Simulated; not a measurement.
# CoO3Ca2As, r2SCAN0: a self-consistent calculation at fixed positions

Program: an electronic-structure code (development build), plane waves with its own PAW datasets. The cell is a crystal's, with a point defect. It was generated, and needn't be a real material.

## Input

Lengths are in Å, energies in eV and positions fractional. Keys for the starting density, mixing and convergence are left out.

```yaml
crystal:
  lattice:
    - [2.383653, 2.517148, -0.077148]
    - [2.540108, -2.683066, 0.086225]
    - [1.543755, 0.332037, -11.600446]
  atoms:
    - { symbol: Co, position: [0.696275, 0.694861, 0.497908] }
    - { symbol: O, position: [0.194872, 0.182516, 0.501583] }
    - { symbol: O, position: [0.849519, 0.842877, 0.322262] }
    - { symbol: Ca, position: [0.307457, 0.29723, 0.272748] }
    - { symbol: Ca, position: [0.187579, 0.186957, 0.722852] }
    - { symbol: O, position: [0.710983, 0.709217, 0.667186] }
    - { symbol: As, position: [0.917541, 0.515894, 0.993408] }
kpoints:
  mp_grid: { grid: [4, 4, 1], shift: [0, 0, 0] }
magnetization:
  spin_polarized: false
scf:
  occupations: { method: fermi_dirac }
hamiltonian:
  pseudopotentials: { kind: paw }
  xc: r2scan0
basis:
  ecutwfc: 500
```

## Result

The hybrid ran on the mesh above. Its free energy and density were then corrected to a 5×5×2 mesh, by adding the change that an r2SCAN run showed between the two meshes.

- Free energy: -15339.2522 eV per cell, -2191.3217 eV per atom (its zero depends on the PAW datasets)
- Valence electrons: 70
- k-points at the start of the run: 10
- Spin: not polarised

Electrons near each atom are the smooth valence density's integral over a sphere (radii in Å: Co 1.39, O 0.95, Ca 1.40, As 1.40). The spheres may overlap, only waves up to 11 Å⁻¹ are summed, and the values aren't ionic charges.

| Atom | Electrons |
|---|---|
| Co 1 | 15.86 |
| O 2 | 5.46 |
| O 3 | 5.62 |
| Ca 4 | 8.33 |
| Ca 5 | 8.28 |
| O 6 | 5.62 |
| As 7 | 13.51 |

Long-wave Fourier components of the smooth valence density, as its integral over the cell times exp(-iG·r), in electrons:

| h k l | d, Å | Re | Im |
|---|---|---|---|
| 0 0 1 | 11.585 | -16.5 | 0.21 |
| 0 0 2 | 5.793 | 12.3 | 0.54 |
| 0 0 3 | 3.862 | 9.16 | 2.36 |
| 0 1 0 | 3.685 | -11.6 | 6.34 |
| 0 1 1 | 3.568 | -9.84 | -9.08 |
| 0 1 -1 | 3.457 | -8.62 | -9.33 |
| 1 0 0 | 3.430 | 8.65 | 10.5 |
| 1 0 1 | 3.418 | 10.7 | -3.47 |
| 0 1 2 | 3.189 | -14.0 | 15.1 |
| 1 0 -1 | 3.173 | 11.4 | -5.87 |
| 1 0 2 | 3.145 | 4.90 | 20.6 |
| 0 1 -2 | 3.034 | -13.8 | 13.0 |
| 0 0 4 | 2.896 | 31.2 | 2.07 |
| 1 0 -2 | 2.789 | 4.59 | 14.6 |

This state isn't known to be the ground state.
